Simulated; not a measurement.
# Ru2Si2U, PBE +U: a self-consistent calculation at fixed positions

Program: an electronic-structure code (development build), plane waves with its own PAW datasets. The cell matches entry 1539563 of the Crystallography Open Database, at 1.009 times its volume per atom.

## Input

Lengths are in Å, energies in eV and positions fractional. Keys for the starting density, mixing and convergence are left out.

```yaml
crystal:
  lattice:
    - [-2.10445334, 2.10445334, 4.88748755]
    - [2.10445334, -2.10445334, 4.88748755]
    - [2.10445334, 2.10445334, -4.88748755]
  atoms:
    - { symbol: Ru, position: [0.75, 0.25, 0.5] }
    - { symbol: Ru, position: [0.25, 0.75, 0.5] }
    - { symbol: Si, position: [0.371, 0.371, 0.0] }
    - { symbol: Si, position: [0.629, 0.629, 0.0] }
    - { symbol: U, position: [0.0, 0.0, 0.0] }
kpoints:
  mp_grid: { grid: [5, 5, 6], shift: [0.5, 0.5, 0.0] }
magnetization:
  spin_polarized: true
scf:
  occupations: { method: fermi_dirac }
hamiltonian:
  pseudopotentials: { kind: paw }
  xc: pbe
  hubbard:
    projectors: all-electron-ortho-atomic
    sites: [{ species: U, l: f, u: 3.24, j: 0.65 }]
basis:
  ecutwfc: 420
```

## Result

- Free energy: -27122.3099 eV per cell, -5424.4620 eV per atom (its zero depends on the PAW datasets)
- Energy extrapolated to zero smearing: -27122.2682 eV per cell
- Valence electrons: 54
- k-points at the start of the run: 76 (the crystal's symmetry wasn't imposed)
- Spin: collinear
- Total spin moment of the cell: about 2.8 μB

Electrons near each atom are the smooth valence density's integral over a sphere (radii in Å: Ru 1.40, Si 1.40, U 1.40). The spheres may overlap, only waves up to 11 Å⁻¹ are summed, and the values aren't ionic charges. The spin moments are the program's own, from other spheres that don't overlap.

| Atom | Electrons | Spin moment, μB |
|---|---|---|
| Ru 1 | 15.41 | -0.08 |
| Ru 2 | 15.41 | -0.08 |
| Si 3 | 3.88 | 0.00 |
| Si 4 | 3.88 | 0.00 |
| U 5 | 10.87 | 2.60 |

Eigenvalues of the Hubbard occupation matrices (spin up; spin down):

- U 5 5f: 0.02 0.02 0.02 0.03 0.86 0.92 0.94; 0.01 0.01 0.01 0.02 0.02 0.02 0.02

Long-wave Fourier components of the smooth valence density, as the integral over the cell of the density times exp(-iG·r), in electrons:

| h k l | d, Å | Re | Im |
|---|---|---|---|
| 1 1 -1 | 4.888 | -17.0 | 0.00 |
| 0 1 0 | 3.866 | 5.17 | 0.00 |
| 0 1 -1 | 3.866 | 5.18 | 0.00 |
| 1 0 0 | 3.866 | 5.18 | 0.00 |
| 1 0 -1 | 3.866 | 5.17 | 0.00 |
| 0 0 1 | 2.976 | -11.7 | 0.00 |
| 1 -1 0 | 2.976 | -11.7 | 0.00 |
| 1 2 -2 | 2.576 | 5.16 | 0.00 |
| 1 2 -1 | 2.576 | 5.16 | 0.00 |
| 2 1 -2 | 2.576 | 5.16 | 0.00 |
| 2 1 -1 | 2.576 | 5.16 | 0.00 |
| 0 2 -1 | 2.542 | 20.2 | 0.00 |
| 1 1 0 | 2.542 | 20.2 | 0.00 |
| 1 1 -2 | 2.542 | 20.2 | 0.00 |

This state isn't known to be the ground state. An open f shell has many self-consistent states, and a run often ends in a higher one.
